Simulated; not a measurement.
# Cl4Co2, PBE: a self-consistent calculation at fixed positions

Program: an electronic-structure code (development build), plane waves with its own PAW datasets. The cell is a known structure type with other elements put in, at an estimated volume. It was generated, and needn't be a real material.

## Input

Lengths are in Å, energies in eV and positions fractional. Keys for the starting density, mixing and convergence are left out.

```yaml
crystal:
  lattice:
    - [0.0, 5.25702876, 0.0]
    - [5.25702876, 0.0, 0.0]
    - [2.62851388, 2.62851388, -5.03011327]
  atoms:
    - { symbol: Cl, position: [0.375, 0.375, 0.75] }
    - { symbol: Cl, position: [0.625, 0.125, 0.25] }
    - { symbol: Cl, position: [0.875, 0.875, 0.75] }
    - { symbol: Cl, position: [0.125, 0.625, 0.25] }
    - { symbol: Co, position: [0.0, 0.0, 0.0], spin: 3, spin_axis: [0.32518, 0.71206, -0.62228] }
    - { symbol: Co, position: [0.75, 0.25, 0.5], spin: 3, spin_axis: [-0.46136, 0.08755, 0.88288] }
kpoints:
  mp_grid: { grid: [4, 4, 4], shift: [0.0, 0.0, 0.5] }
magnetization:
  noncollinear: true
  spin_orbit: false
scf:
  occupations: { method: fermi_dirac, width: 0.0929 }
hamiltonian:
  pseudopotentials: { kind: paw }
  xc: pbe
basis:
  ecutwfc: 420
```

## Result

- Free energy: -14573.8270 eV per cell, -2428.9712 eV per atom (its zero depends on the PAW datasets)
- Energy extrapolated to zero smearing: -14573.8225 eV per cell
- Valence electrons: 62
- k-points at the start of the run: 11
- Spin: spinor wavefunctions
- Total spin moment of the cell: about (0.0, 0.0, 0.0) μB

Electrons near each atom are the smooth valence density's integral over a sphere (radii in Å: Cl 1.28, Co 1.39). The spheres may overlap, only waves up to 11 Å⁻¹ are summed, and the values aren't ionic charges. The spin moments are the program's own, under a smooth weight round each atom that overlaps its neighbours', so an atom can show some of a neighbour's spin and they needn't add up to the total.

| Atom | Electrons | Spin moment (x, y, z), μB |
|---|---|---|
| Cl 1 | 6.27 | 0.00, 0.00, 0.00 |
| Cl 2 | 6.27 | 0.00, 0.00, 0.00 |
| Cl 3 | 6.27 | 0.00, 0.00, 0.00 |
| Cl 4 | 6.27 | 0.00, 0.00, 0.00 |
| Co 5 | 16.52 | 0.96, 0.76, -1.84 |
| Co 6 | 16.52 | -0.96, -0.76, 1.84 |

Long-wave Fourier components of the smooth valence density, as the integral over the cell of the density times exp(-iG·r), in electrons:

| h k l | d, Å | Re | Im |
|---|---|---|---|
| 0 1 0 | 4.659 | 14.6 | -14.6 |
| 0 1 1 | 4.659 | 14.6 | 14.6 |
| 1 0 0 | 4.659 | 14.6 | 14.6 |
| 1 0 1 | 4.659 | 14.6 | -14.6 |
| 1 1 0 | 2.990 | 24.9 | 14.0 |
| 1 1 2 | 2.990 | 24.9 | -14.0 |
| 1 -1 1 | 2.990 | 24.9 | 14.0 |
| 1 -1 -1 | 2.990 | 24.9 | -14.0 |
| 0 1 -1 | 2.827 | 12.0 | 12.0 |
| 1 0 -1 | 2.827 | 12.0 | -12.0 |
| 0 1 2 | 2.827 | 12.0 | -12.0 |
| 1 0 2 | 2.827 | 12.0 | 12.0 |
| 0 2 1 | 2.628 | 12.1 | 0.00 |
| 2 0 1 | 2.628 | 12.1 | 0.00 |

This state isn't known to be the ground state.
